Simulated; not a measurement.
# C4Pt2Rb4, r2SCAN: a self-consistent calculation at fixed positions

Program: an electronic-structure code (development build), plane waves with its own PAW datasets. The cell is a known structure type with other elements put in, at an estimated volume, with no exact symmetry. It was generated, and needn't be a real material.

## Input

Lengths are in Å, energies in eV and positions fractional. Keys for the starting density, mixing and convergence are left out.

```yaml
crystal:
  lattice:
    - [5.37799681, -0.00101985, 0.00226511]
    - [-2.68767751, 4.65979812, 5.22951408]
    - [2.69208552, -4.66300494, 5.23463338]
  atoms:
    - { symbol: C, position: [0.993412, 0.188484, 0.187617] }
    - { symbol: C, position: [0.004889, 0.688236, 0.690623] }
    - { symbol: C, position: [0.996234, 0.302943, 0.311565] }
    - { symbol: C, position: [0.00565, 0.814939, 0.812403] }
    - { symbol: Pt, position: [0.989943, 0.000347, 0.007302] }
    - { symbol: Pt, position: [0.001823, 0.503416, 0.497209] }
    - { symbol: Rb, position: [0.329283, 0.966061, 0.300797] }
    - { symbol: Rb, position: [0.338229, 0.470391, 0.803017] }
    - { symbol: Rb, position: [0.660155, 0.525247, 0.187867] }
    - { symbol: Rb, position: [0.667034, 0.026979, 0.698029] }
kpoints:
  mp_grid: { grid: [4, 3, 3], shift: [0.5, 0.0, 0.0] }
magnetization:
  spin_polarized: false
scf:
  occupations: { method: fermi_dirac, width: 0.0105 }
  lower_state_search: "off"
hamiltonian:
  pseudopotentials: { kind: paw }
  xc: r2scan
basis:
  ecutwfc: 500
```

## Result

- Free energy: -39193.6994 eV per cell, -3919.3699 eV per atom (its zero depends on the PAW datasets)
- Energy extrapolated to zero smearing: -39193.6994 eV per cell
- Valence electrons: 88
- k-points at the start of the run: 18
- Spin: not polarised

Electrons near each atom are the smooth valence density's integral over a sphere (radii in Å: C 1.06, Pt 1.40, Rb 1.40). The spheres may overlap, only waves up to 11 Å⁻¹ are summed, and the values aren't ionic charges.

| Atom | Electrons |
|---|---|
| C 1 | 4.43 |
| C 2 | 4.24 |
| C 3 | 4.34 |
| C 4 | 4.24 |
| Pt 5 | 17.36 |
| Pt 6 | 17.26 |
| Rb 7 | 7.48 |
| Rb 8 | 7.48 |
| Rb 9 | 7.48 |
| Rb 10 | 7.48 |

Long-wave Fourier components of the smooth valence density, as the integral over the cell of the density times exp(-iG·r), in electrons:

| h k l | d, Å | Re | Im |
|---|---|---|---|
| 0 0 1 | 6.963 | 0.60 | -0.90 |
| 0 1 0 | 6.958 | 0.20 | 0.34 |
| 0 1 1 | 5.232 | 16.4 | -0.99 |
| 1 0 1 | 4.785 | -0.39 | 0.32 |
| 1 -1 0 | 4.782 | 0.08 | 0.94 |
| 0 1 -1 | 4.661 | 29.9 | 0.21 |
| 1 -1 1 | 4.659 | 30.1 | 0.46 |
| 1 0 0 | 4.658 | 29.6 | 0.65 |
| 0 0 2 | 3.481 | 1.45 | -1.12 |
| 1 0 2 | 3.481 | 35.5 | 0.76 |
| 1 1 1 | 3.480 | 1.66 | -0.68 |
| 0 2 0 | 3.479 | 35.3 | -0.07 |
| 1 -1 -1 | 3.478 | 35.2 | 0.85 |
| 1 -2 0 | 3.478 | 1.17 | 1.78 |

This state isn't known to be the ground state.
